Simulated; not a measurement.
# Pb6Tb2, PBE: a self-consistent calculation at fixed positions

Program: an electronic-structure code (development build), plane waves with its own PAW datasets. The cell matches entry 1538899 of the Crystallography Open Database, at 0.968 times its volume per atom.

## Input

Lengths are in Å, energies in eV and positions fractional. Keys for the starting density, mixing and convergence are left out.

```yaml
crystal:
  lattice:
    - [4.75830539, 4.75830539, 0.0]
    - [4.75830539, -4.75830539, 0.0]
    - [0.0, 0.0, 4.75830539]
  atoms:
    - { symbol: Pb, position: [0.25, 0.75, 0.5] }
    - { symbol: Pb, position: [0.75, 0.25, 0.5] }
    - { symbol: Pb, position: [0.25, 0.25, 0.5] }
    - { symbol: Pb, position: [0.75, 0.75, 0.5] }
    - { symbol: Pb, position: [0.0, 0.5, 0.0] }
    - { symbol: Pb, position: [0.5, 0.0, 0.0] }
    - { symbol: Tb, position: [0.0, 0.0, 0.0], spin: 6.0 }
    - { symbol: Tb, position: [0.5, 0.5, 0.0], spin: -6.0 }
kpoints:
  mp_grid: { grid: [3, 3, 4], shift: [0.5, 0.5, 0.5] }
magnetization:
  spin_polarized: true
scf:
  occupations: { method: fermi_dirac, width: 0.0291 }
hamiltonian:
  pseudopotentials: { kind: paw }
  xc: pbe
basis:
  ecutwfc: 420
```

## Result

- Free energy: -91328.2546 eV per cell, -11416.0318 eV per atom (its zero depends on the PAW datasets)
- Energy extrapolated to zero smearing: -91328.2400 eV per cell
- Valence electrons: 122
- k-points at the start of the run: 6
- Spin: collinear
- Total spin moment of the cell: about 0.0 μB

Electrons near each atom are the smooth valence density's integral over a sphere (radii in Å: Pb 1.40, Tb 1.40). The spheres may overlap, only waves up to 11 Å⁻¹ are summed, and the values aren't ionic charges. The spin moments are the program's own, from other spheres that don't overlap.

| Atom | Electrons | Spin moment, μB |
|---|---|---|
| Pb 1 | 12.10 | 0.00 |
| Pb 2 | 12.10 | 0.00 |
| Pb 3 | 12.10 | 0.00 |
| Pb 4 | 12.10 | 0.00 |
| Pb 5 | 12.11 | 0.00 |
| Pb 6 | 12.11 | 0.00 |
| Tb 7 | 16.78 | 5.71 |
| Tb 8 | 16.78 | -5.71 |

Long-wave Fourier components of the smooth valence density, as its integral over the cell times exp(-iG·r), in electrons:

| h k l | d, Å | Re | Im |
|---|---|---|---|
| 0 0 1 | 4.758 | 8.90 | 0.00 |
| 1 1 0 | 4.758 | 8.90 | 0.00 |
| 1 -1 0 | 4.758 | 8.90 | 0.00 |
| 0 2 0 | 3.365 | 8.19 | 0.00 |
| 1 1 1 | 3.365 | 8.18 | 0.00 |
| 1 1 -1 | 3.365 | 8.18 | 0.00 |
| 1 -1 1 | 3.365 | 8.18 | 0.00 |
| 1 -1 -1 | 3.365 | 8.18 | 0.00 |
| 2 0 0 | 3.365 | 8.19 | 0.00 |
| 0 2 1 | 2.747 | 62.1 | 0.00 |
| 0 2 -1 | 2.747 | 62.1 | 0.00 |
| 2 0 1 | 2.747 | 62.1 | 0.00 |
| 2 0 -1 | 2.747 | 62.1 | 0.00 |
| 0 0 2 | 2.379 | 52.4 | 0.00 |

This state isn't known to be the ground state. An open f shell has many self-consistent states, and a run often ends in a higher one.
